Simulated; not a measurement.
# EuBi2Mg2, HSE06: a self-consistent calculation at fixed positions

Program: an electronic-structure code (development build), plane waves with its own PAW datasets. The cell is a known structure type with other elements put in, then strained and with its atoms displaced. It was generated, and needn't be a real material.

## Input

Lengths are in Å, energies in eV and positions fractional. Keys for the starting density, mixing and convergence are left out.

```yaml
crystal:
  lattice:
    - [2.344503, 4.087626, -0.059808]
    - [-2.298062, 4.060813, -0.084498]
    - [0.039943, -0.134786, 7.791211]
  atoms:
    - { symbol: Eu, position: [0.024866, 0.981462, 0.983996], spin: 7.0 }
    - { symbol: Bi, position: [0.631673, 0.656165, 0.241637] }
    - { symbol: Bi, position: [0.333274, 0.363835, 0.738626] }
    - { symbol: Mg, position: [0.671318, 0.571062, 0.632038] }
    - { symbol: Mg, position: [0.346294, 0.347879, 0.384248] }
kpoints:
  mp_grid: { grid: [3, 3, 1], shift: [0, 0, 0] }
magnetization:
  spin_polarized: true
scf:
  occupations: { method: fermi_dirac }
hamiltonian:
  pseudopotentials: { kind: paw }
  xc: hse06
basis:
  ecutwfc: 420
```

## Result

The hybrid ran on the mesh above. Its free energy and density were then corrected to a 5×5×3 mesh, by adding the change that a PBE run showed between the two meshes.

- Free energy: -37419.9124 eV per cell, -7483.9825 eV per atom (its zero depends on the PAW datasets)
- Valence electrons: 67
- k-points at the start of the run: 5
- Spin: collinear
- Total spin moment of the cell: about 7.0 μB

Electrons near each atom are the smooth valence density's integral over a sphere (radii in Å: Eu 1.40, Bi 1.40, Mg 1.40). The spheres may overlap, only waves up to 11 Å⁻¹ are summed, and the values aren't ionic charges. The spin moments are the program's own, from other spheres that don't overlap.

| Atom | Electrons | Spin moment, μB |
|---|---|---|
| Eu 1 | 14.86 | 6.93 |
| Bi 2 | 13.09 | -0.02 |
| Bi 3 | 13.21 | -0.01 |
| Mg 4 | 9.06 | 0.00 |
| Mg 5 | 8.95 | -0.01 |

Long-wave Fourier components of the smooth valence density, as its integral over the cell times exp(-iG·r), in electrons:

| h k l | d, Å | Re | Im |
|---|---|---|---|
| 0 0 1 | 7.787 | 1.75 | 2.13 |
| 1 1 0 | 4.072 | 3.93 | -1.20 |
| 1 0 0 | 4.053 | -8.64 | -2.82 |
| 0 1 0 | 4.013 | -12.3 | -0.85 |
| 0 0 2 | 3.894 | -8.32 | -0.14 |
| 1 1 -1 | 3.662 | 21.2 | -4.12 |
| 1 0 -1 | 3.607 | 10.4 | -3.64 |
| 0 1 -1 | 3.606 | 10.9 | 6.61 |
| 1 0 1 | 3.584 | 22.9 | 2.37 |
| 1 1 1 | 3.558 | 5.17 | 0.49 |
| 0 1 1 | 3.529 | 27.1 | 2.63 |
| 1 1 -2 | 2.865 | 26.1 | 1.47 |
| 0 1 -2 | 2.832 | 9.91 | -5.70 |
| 1 0 -2 | 2.820 | 5.85 | -3.94 |

This state isn't known to be the ground state.
